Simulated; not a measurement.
# Rh3AuIn3Ge2, PBE: a self-consistent calculation at fixed positions

Program: an electronic-structure code (development build), plane waves with its own PAW datasets. The cell is a known structure type with other elements put in, then strained and with its atoms displaced. It was generated, and needn't be a real material.

## Input

Lengths are in Å, energies in eV and positions fractional. Keys for the starting density, mixing and convergence are left out.

```yaml
crystal:
  lattice:
    - [6.971258, 0.006043, -0.026321]
    - [-3.480396, 6.180466, 0.092746]
    - [-0.015907, 0.055538, 4.334718]
  atoms:
    - { symbol: Rh, position: [0.380919, 0.998426, 0.493226] }
    - { symbol: Rh, position: [0.580007, 0.622597, 0.51247] }
    - { symbol: Rh, position: [0.010455, 0.442306, 0.483329] }
    - { symbol: Au, position: [0.011743, 0.018368, 0.527032] }
    - { symbol: In, position: [0.746237, 0.994412, 0.070736] }
    - { symbol: In, position: [0.27935, 0.282355, 0.045267] }
    - { symbol: In, position: [0.982111, 0.737135, 0.996461] }
    - { symbol: Ge, position: [0.314497, 0.656446, 0.000265] }
    - { symbol: Ge, position: [0.640436, 0.316702, 0.012486] }
kpoints:
  mp_grid: { grid: [3, 3, 4], shift: [0.5, 0.0, 0.5] }
magnetization:
  spin_polarized: false
scf:
  occupations: { method: fermi_dirac }
  lower_state_search: "off"
hamiltonian:
  pseudopotentials: { kind: paw }
  xc: pbe
basis:
  ecutwfc: 420
```

## Result

- Free energy: -57738.1012 eV per cell, -6415.3446 eV per atom (its zero depends on the PAW datasets)
- Energy extrapolated to zero smearing: -57737.9780 eV per cell
- Valence electrons: 137
- k-points at the start of the run: 18
- Spin: not polarised

Electrons near each atom are the smooth valence density's integral over a sphere (radii in Å: Rh 1.40, Au 1.40, In 1.40, Ge 1.40). The spheres may overlap, only waves up to 11 Å⁻¹ are summed, and the values aren't ionic charges.

| Atom | Electrons |
|---|---|
| Rh 1 | 15.92 |
| Rh 2 | 15.87 |
| Rh 3 | 15.86 |
| Au 4 | 17.95 |
| In 5 | 11.48 |
| In 6 | 11.61 |
| In 7 | 11.47 |
| Ge 8 | 12.86 |
| Ge 9 | 12.87 |

Long-wave Fourier components of the smooth valence density, as its integral over the cell times exp(-iG·r), in electrons:

| h k l | d, Å | Re | Im |
|---|---|---|---|
| 0 1 0 | 6.182 | 2.69 | 2.95 |
| 1 0 0 | 6.077 | 3.26 | -5.62 |
| 1 -1 0 | 6.068 | 5.49 | 0.29 |
| 0 0 1 | 4.334 | -4.56 | -6.02 |
| 0 1 1 | 3.592 | -14.0 | -3.51 |
| 1 -1 -1 | 3.559 | -9.73 | -4.51 |
| 1 1 0 | 3.551 | 6.57 | -1.00 |
| 1 -2 0 | 3.545 | 17.4 | -8.26 |
| 1 0 1 | 3.539 | -8.44 | 4.98 |
| 1 0 -1 | 3.518 | -10.8 | 1.45 |
| 0 1 -1 | 3.506 | -5.90 | -2.20 |
| 1 -1 1 | 3.495 | -3.64 | 0.79 |
| 2 -1 0 | 3.486 | 3.66 | 7.28 |
| 0 2 0 | 3.091 | 13.8 | -5.64 |

This state isn't known to be the ground state.
